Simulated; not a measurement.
# YNaSb2, PBE: a self-consistent calculation at fixed positions

Program: an electronic-structure code (development build), plane waves with its own PAW datasets. The cell is a known structure type with other elements put in, then strained and with its atoms displaced. It was generated, and needn't be a real material.

## Input

Lengths are in Å, energies in eV and positions fractional. Keys for the starting density, mixing and convergence are left out.

```yaml
crystal:
  lattice:
    - [4.144572, 0.106159, -0.052812]
    - [-1.98035, 3.794012, 0.086502]
    - [-2.129949, 1.34532, 7.092149]
  atoms:
    - { symbol: "Y", position: [0.520549, 0.492444, 0.503093] }
    - { symbol: Na, position: [0.001053, 0.991175, 0.99843] }
    - { symbol: Sb, position: [0.237242, 0.739886, 0.734343] }
    - { symbol: Sb, position: [0.764886, 0.263102, 0.27734] }
kpoints:
  mp_grid: { grid: [5, 5, 3], shift: [0.5, 0.0, 0.5] }
magnetization:
  spin_polarized: false
scf:
  occupations: { method: fermi_dirac }
  lower_state_search: "off"
hamiltonian:
  pseudopotentials: { kind: paw }
  xc: pbe
basis:
  ecutwfc: 420
```

## Result

- Free energy: -18305.5935 eV per cell, -4576.3984 eV per atom (its zero depends on the PAW datasets)
- Energy extrapolated to zero smearing: -18305.5453 eV per cell
- Valence electrons: 50
- k-points at the start of the run: 38
- Spin: not polarised

Electrons near each atom are the smooth valence density's integral over a sphere (radii in Å: Y 1.40, Na 1.40, Sb 1.40). The spheres may overlap, only waves up to 11 Å⁻¹ are summed, and the values aren't ionic charges.

| Atom | Electrons |
|---|---|
| Y 1 | 9.02 |
| Na 2 | 8.31 |
| Sb 3 | 13.20 |
| Sb 4 | 13.22 |

Long-wave Fourier components of the smooth valence density, as its integral over the cell times exp(-iG·r), in electrons:

| h k l | d, Å | Re | Im |
|---|---|---|---|
| 0 0 1 | 7.041 | -4.62 | 0.39 |
| 0 1 0 | 3.758 | -0.89 | 0.10 |
| 1 0 0 | 3.662 | 2.59 | 0.78 |
| 0 1 1 | 3.649 | -6.59 | 1.58 |
| 1 -1 -1 | 3.543 | 3.37 | 0.58 |
| 0 0 2 | 3.521 | -6.09 | 1.33 |
| 1 0 -1 | 3.520 | -6.88 | -1.40 |
| 1 -1 0 | 3.344 | -6.68 | -1.53 |
| 0 1 -1 | 3.059 | 30.0 | 1.16 |
| 1 0 1 | 3.032 | 29.3 | -1.52 |
| 1 -1 -2 | 3.012 | 28.9 | 0.06 |
| 0 1 2 | 2.890 | 7.31 | -0.03 |
| 1 0 -2 | 2.804 | 4.72 | 0.48 |
| 1 -1 1 | 2.677 | 4.24 | 0.49 |

This state isn't known to be the ground state.
